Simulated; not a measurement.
# Si4S4Hf4Rb3Cl3, a composed functional: a self-consistent calculation at fixed positions

Program: an electronic-structure code (development build), plane waves with its own PAW datasets. The cell is a stack of two films. It was generated, and needn't be a real material.

## Input

Lengths are in Å, energies in eV and positions fractional. Keys for the starting density, mixing and convergence are left out.

```yaml
crystal:
  lattice:
    - [3.582345, 0.037472, 0.001727]
    - [-0.037472, -3.754953, 0.028836]
    - [0.013105, -0.2188, 28.270077]
  atoms:
    - { symbol: Si, position: [0.749104, 0.515308, 0.038294] }
    - { symbol: Si, position: [0.734497, 0.503657, 0.311049] }
    - { symbol: Si, position: [0.269006, 0.003461, 0.037362] }
    - { symbol: Si, position: [0.25305, 0.968593, 0.309991] }
    - { symbol: S, position: [0.263919, 0.515919, 0.206542] }
    - { symbol: S, position: [0.273072, 0.512925, 0.481441] }
    - { symbol: S, position: [0.782149, 0.008054, 0.143763] }
    - { symbol: S, position: [0.768006, 0.00851, 0.418005] }
    - { symbol: Hf, position: [0.270733, 0.500693, 0.106421] }
    - { symbol: Hf, position: [0.271857, 0.531299, 0.380903] }
    - { symbol: Hf, position: [0.731846, 0.011769, 0.237709] }
    - { symbol: Hf, position: [0.754696, 0.004572, 0.509811] }
    - { symbol: Rb, position: [0.796172, 0.049979, 0.671862] }
    - { symbol: Rb, position: [0.837379, 0.073729, 0.814119] }
    - { symbol: Rb, position: [0.823967, 0.06285, 0.961739] }
    - { symbol: Cl, position: [0.330872, 0.554407, 0.596906] }
    - { symbol: Cl, position: [0.341661, 0.53231, 0.742506] }
    - { symbol: Cl, position: [0.351691, 0.5763, 0.892479] }
kpoints:
  mp_grid: { grid: [5, 5, 1], shift: [0.0, 0.0, 0.0] }
magnetization:
  spin_polarized: false
scf:
  occupations: { method: fermi_dirac, width: 0.0683 }
  lower_state_search: "off"
hamiltonian:
  pseudopotentials: { kind: paw }
  xc: { exchange: r2scan, correlation: pbesol }
basis:
  ecutwfc: 500
```

## Result

- Free energy: -82314.1173 eV per cell, -4573.0065 eV per atom (its zero depends on the PAW datasets)
- Energy extrapolated to zero smearing: -82314.0627 eV per cell
- Valence electrons: 192
- k-points at the start of the run: 13
- Spin: not polarised

Electrons near each atom are the smooth valence density's integral over a sphere (radii in Å: Si 1.40, S 1.32, Hf 1.40, Rb 1.40, Cl 1.28). The spheres may overlap, only waves up to 11 Å⁻¹ are summed, and the values aren't ionic charges.

| Atom | Electrons |
|---|---|
| Si 1 | 3.63 |
| Si 2 | 3.69 |
| Si 3 | 3.58 |
| Si 4 | 3.69 |
| S 5 | 5.48 |
| S 6 | 5.49 |
| S 7 | 5.47 |
| S 8 | 5.49 |
| Hf 9 | 23.95 |
| Hf 10 | 23.97 |
| Hf 11 | 23.94 |
| Hf 12 | 23.73 |
| Rb 13 | 7.49 |
| Rb 14 | 7.48 |
| Rb 15 | 7.68 |
| Cl 16 | 6.22 |
| Cl 17 | 6.29 |
| Cl 18 | 6.27 |

Long-wave Fourier components of the smooth valence density, as its integral over the cell times exp(-iG·r), in electrons:

| h k l | d, Å | Re | Im |
|---|---|---|---|
| 0 0 1 | 28.267 | -16.1 | -47.6 |
| 0 0 2 | 14.134 | 5.39 | -4.30 |
| 0 0 3 | 9.422 | -21.2 | -13.3 |
| 0 0 4 | 7.067 | 1.73 | 1.92 |
| 0 0 5 | 5.654 | -13.1 | 1.31 |
| 0 0 6 | 4.711 | -13.5 | -15.0 |
| 0 0 7 | 4.038 | -37.7 | 55.7 |
| 0 1 0 | 3.754 | 1.82 | 1.38 |
| 0 1 1 | 3.729 | -9.97 | 2.32 |
| 0 1 -1 | 3.714 | -15.5 | -10.8 |
| 0 1 2 | 3.642 | -8.28 | -1.18 |
| 0 1 -2 | 3.614 | -1.50 | 4.60 |
| 1 0 0 | 3.582 | -7.83 | 2.58 |
| 1 0 1 | 3.554 | -5.42 | -8.13 |

This state isn't known to be the ground state.
